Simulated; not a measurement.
# AuCu3Br2O2Sm2, r2SCAN: a self-consistent calculation at fixed positions

Program: an electronic-structure code (development build), plane waves with its own PAW datasets. The cell is a stack of two films. It was generated, and needn't be a real material.

## Input

Lengths are in Å, energies in eV and positions fractional. Keys for the starting density, mixing and convergence are left out.

```yaml
crystal:
  lattice:
    - [3.778839, -0.058761, 0.025809]
    - [0.058761, -3.815771, 0.001816]
    - [0.086045, -0.006056, 12.578851]
  atoms:
    - { symbol: Au, position: [0.966125, 0.371977, 0.198698] }
    - { symbol: Cu, position: [0.442648, 0.321436, 0.080995] }
    - { symbol: Cu, position: [0.983633, 0.824943, 0.068272] }
    - { symbol: Cu, position: [0.421074, 0.861318, 0.227607] }
    - { symbol: Br, position: [0.600239, 0.7168, 0.407201] }
    - { symbol: Br, position: [0.049129, 0.208282, 0.844741] }
    - { symbol: O, position: [0.583984, 0.194988, 0.623394] }
    - { symbol: O, position: [0.088402, 0.669035, 0.636336] }
    - { symbol: Sm, position: [0.609326, 0.707841, 0.734576] }
    - { symbol: Sm, position: [0.141134, 0.17281, 0.526989] }
kpoints:
  mp_grid: { grid: [5, 5, 2], shift: [0.0, 0.0, 0.5] }
magnetization:
  spin_polarized: false
scf:
  occupations: { method: fermi_dirac }
  lower_state_search: standard
hamiltonian:
  pseudopotentials: { kind: paw }
  xc: r2scan
basis:
  ecutwfc: 500
```

## Result

- Free energy: -56295.5617 eV per cell, -5629.5562 eV per atom (its zero depends on the PAW datasets)
- Energy extrapolated to zero smearing: -56295.3101 eV per cell
- Valence electrons: 134
- k-points at the start of the run: 25
- Spin: not polarised

Electrons near each atom are the smooth valence density's integral over a sphere (radii in Å: Au 1.40, Cu 1.40, Br 1.40, O 0.95, Sm 1.40). The spheres may overlap, only waves up to 11 Å⁻¹ are summed, and the values aren't ionic charges.

| Atom | Electrons |
|---|---|
| Au 1 | 18.10 |
| Cu 2 | 18.68 |
| Cu 3 | 18.51 |
| Cu 4 | 18.56 |
| Br 5 | 6.24 |
| Br 6 | 6.20 |
| O 7 | 5.77 |
| O 8 | 5.75 |
| Sm 9 | 13.81 |
| Sm 10 | 13.86 |

Long-wave Fourier components of the smooth valence density, as its integral over the cell times exp(-iG·r), in electrons:

| h k l | d, Å | Re | Im |
|---|---|---|---|
| 0 0 1 | 12.578 | 15.2 | -24.5 |
| 0 0 2 | 6.289 | -10.7 | -51.6 |
| 0 0 3 | 4.193 | -15.6 | -10.8 |
| 0 1 0 | 3.814 | 2.56 | 2.53 |
| 1 0 0 | 3.777 | -0.43 | -9.12 |
| 0 1 1 | 3.651 | -5.43 | 0.17 |
| 0 1 -1 | 3.650 | -2.34 | 4.17 |
| 1 0 1 | 3.631 | -6.38 | 1.02 |
| 1 0 -1 | 3.604 | 12.4 | 0.98 |
| 0 1 2 | 3.262 | -0.01 | -14.3 |
| 0 1 -2 | 3.260 | 9.91 | -19.9 |
| 1 0 2 | 3.258 | 9.07 | -11.0 |
| 1 0 -2 | 3.219 | 21.0 | -4.99 |
| 0 0 4 | 3.144 | 8.84 | -9.34 |

This state isn't known to be the ground state.
